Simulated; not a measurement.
# Ba2O6TbSb, r2SCAN +U: a self-consistent calculation at fixed positions

Program: an electronic-structure code (development build), plane waves with its own PAW datasets. The cell is a slab in vacuum. It was generated, and needn't be a real material.

## Input

Lengths are in Å, energies in eV and positions fractional. Keys for the starting density, mixing and convergence are left out.

```yaml
crystal:
  lattice:
    - [6.083973, 0.0, 0.0]
    - [3.013399, 5.328946, 0.0]
    - [0.0, 0.0, 12.486019]
  atoms:
    - { symbol: Ba, position: [0.473628, 0.46394, 0.236519] }
    - { symbol: Ba, position: [0.779204, 0.788915, 0.043527] }
    - { symbol: O, position: [0.450336, 0.971221, 0.228996] }
    - { symbol: O, position: [0.276802, 0.282526, 0.056386] }
    - { symbol: O, position: [0.811207, 0.275369, 0.053028] }
    - { symbol: O, position: [0.97557, 0.965736, 0.230952] }
    - { symbol: O, position: [0.974278, 0.446226, 0.230566] }
    - { symbol: O, position: [0.280426, 0.803886, 0.056386] }
    - { symbol: Tb, position: [0.786667, 0.805023, 0.33446] }
    - { symbol: Sb, position: [0.126059, 0.136488, 0.1416] }
kpoints:
  mp_grid: { grid: [4, 4, 1], shift: [0.0, 0.5, 0.0] }
magnetization:
  spin_polarized: false
scf:
  occupations: { method: fermi_dirac }
hamiltonian:
  pseudopotentials: { kind: paw }
  xc: r2scan
  hubbard:
    projectors: all-electron-ortho-atomic
    sites: [{ species: Tb, l: f, u_eff: 3.8 }]
basis:
  ecutwfc: 500
```

## Result

- Free energy: -31794.5609 eV per cell, -3179.4561 eV per atom (its zero depends on the PAW datasets)
- Energy extrapolated to zero smearing: -31794.4416 eV per cell
- Valence electrons: 90
- k-points at the start of the run: 8
- Spin: not polarised

Electrons near each atom are the smooth valence density's integral over a sphere (radii in Å: Ba 1.40, O 0.95, Tb 1.40, Sb 1.40). The spheres may overlap, only waves up to 11 Å⁻¹ are summed, and the values aren't ionic charges.

| Atom | Electrons |
|---|---|
| Ba 1 | 7.31 |
| Ba 2 | 7.28 |
| O 3 | 5.70 |
| O 4 | 5.66 |
| O 5 | 5.59 |
| O 6 | 5.68 |
| O 7 | 5.70 |
| O 8 | 5.56 |
| Tb 9 | 16.81 |
| Sb 10 | 13.88 |

Eigenvalues of the Hubbard occupation matrices (for one spin):

- Tb 9 4f: 0.03 0.03 0.09 0.99 1.00 1.00 1.00

Long-wave Fourier components of the smooth valence density, as its integral over the cell times exp(-iG·r), in electrons:

| h k l | d, Å | Re | Im |
|---|---|---|---|
| 0 0 1 | 12.486 | 29.0 | -62.4 |
| 0 0 2 | 6.243 | -15.1 | -18.8 |
| 0 1 0 | 5.329 | 13.8 | 4.80 |
| 1 0 0 | 5.296 | 12.5 | 5.89 |
| 1 1 0 | 5.271 | -13.8 | -5.41 |
| 0 1 1 | 4.901 | 7.81 | -22.6 |
| 0 1 -1 | 4.901 | -0.60 | -2.10 |
| 1 0 1 | 4.875 | 9.45 | -21.4 |
| 1 0 -1 | 4.875 | -0.30 | -3.08 |
| 1 1 1 | 4.856 | 1.20 | -1.94 |
| 1 1 -1 | 4.856 | 7.73 | -23.1 |
| 0 0 3 | 4.162 | 9.56 | -2.59 |
| 0 1 2 | 4.053 | -22.8 | -7.60 |
| 0 1 -2 | 4.053 | 16.9 | -0.26 |

This state isn't known to be the ground state.
